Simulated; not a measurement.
# Sb2Pt2Pr, r2SCAN: a self-consistent calculation at fixed positions

Program: an electronic-structure code (development build), plane waves with its own PAW datasets. The cell is a known structure type with other elements put in, at an estimated volume. It was generated, and needn't be a real material.

## Input

Lengths are in Å, energies in eV and positions fractional. Keys for the starting density, mixing and convergence are left out.

```yaml
crystal:
  lattice:
    - [0.0, 4.5154, 0.0]
    - [4.5154, 0.0, 0.0]
    - [2.2577, 2.2577, -5.373654]
  atoms:
    - { symbol: Sb, position: [0.369, 0.369, 0.262] }
    - { symbol: Sb, position: [0.631, 0.631, 0.738] }
    - { symbol: Pt, position: [0.25, 0.75, 0.5] }
    - { symbol: Pt, position: [0.75, 0.25, 0.5] }
    - { symbol: Pr, position: [0.0, 0.0, 0.0] }
kpoints:
  mp_grid: { grid: [4, 4, 4], shift: [0.0, 0.0, 0.0] }
magnetization:
  spin_polarized: false
scf:
  occupations: { method: methfessel_paxton, width: 0.2535 }
  lower_state_search: standard
hamiltonian:
  pseudopotentials: { kind: paw }
  xc: r2scan
basis:
  ecutwfc: 500
```

## Result

- Free energy: -45022.6248 eV per cell, -9004.5250 eV per atom (its zero depends on the PAW datasets)
- Energy extrapolated to zero smearing: -45022.6000 eV per cell
- Valence electrons: 79
- k-points at the start of the run: 13
- Spin: not polarised

Electrons near each atom are the smooth valence density's integral over a sphere (radii in Å: Sb 1.40, Pt 1.40, Pr 1.40). The spheres may overlap, only waves up to 11 Å⁻¹ are summed, and the values aren't ionic charges.

| Atom | Electrons |
|---|---|
| Sb 1 | 13.41 |
| Sb 2 | 13.41 |
| Pt 3 | 17.24 |
| Pt 4 | 17.24 |
| Pr 5 | 10.34 |

Long-wave Fourier components of the smooth valence density, as its integral over the cell times exp(-iG·r), in electrons:

| h k l | d, Å | Re | Im |
|---|---|---|---|
| 0 0 1 | 5.374 | -22.8 | 0.00 |
| 0 1 0 | 4.163 | -7.03 | 0.00 |
| 0 1 1 | 4.163 | -7.03 | 0.00 |
| 1 0 0 | 4.163 | -7.03 | 0.00 |
| 1 0 1 | 4.163 | -7.03 | 0.00 |
| 1 1 1 | 3.193 | 1.51 | 0.00 |
| 1 -1 0 | 3.193 | 1.51 | 0.00 |
| 0 1 2 | 2.806 | 18.1 | 0.00 |
| 0 1 -1 | 2.806 | 18.1 | 0.00 |
| 1 0 2 | 2.806 | 18.1 | 0.00 |
| 1 0 -1 | 2.806 | 18.1 | 0.00 |
| 1 1 0 | 2.745 | 23.6 | 0.00 |
| 1 1 2 | 2.745 | 23.6 | 0.00 |
| 1 -1 1 | 2.745 | 23.6 | 0.00 |

This state isn't known to be the ground state.
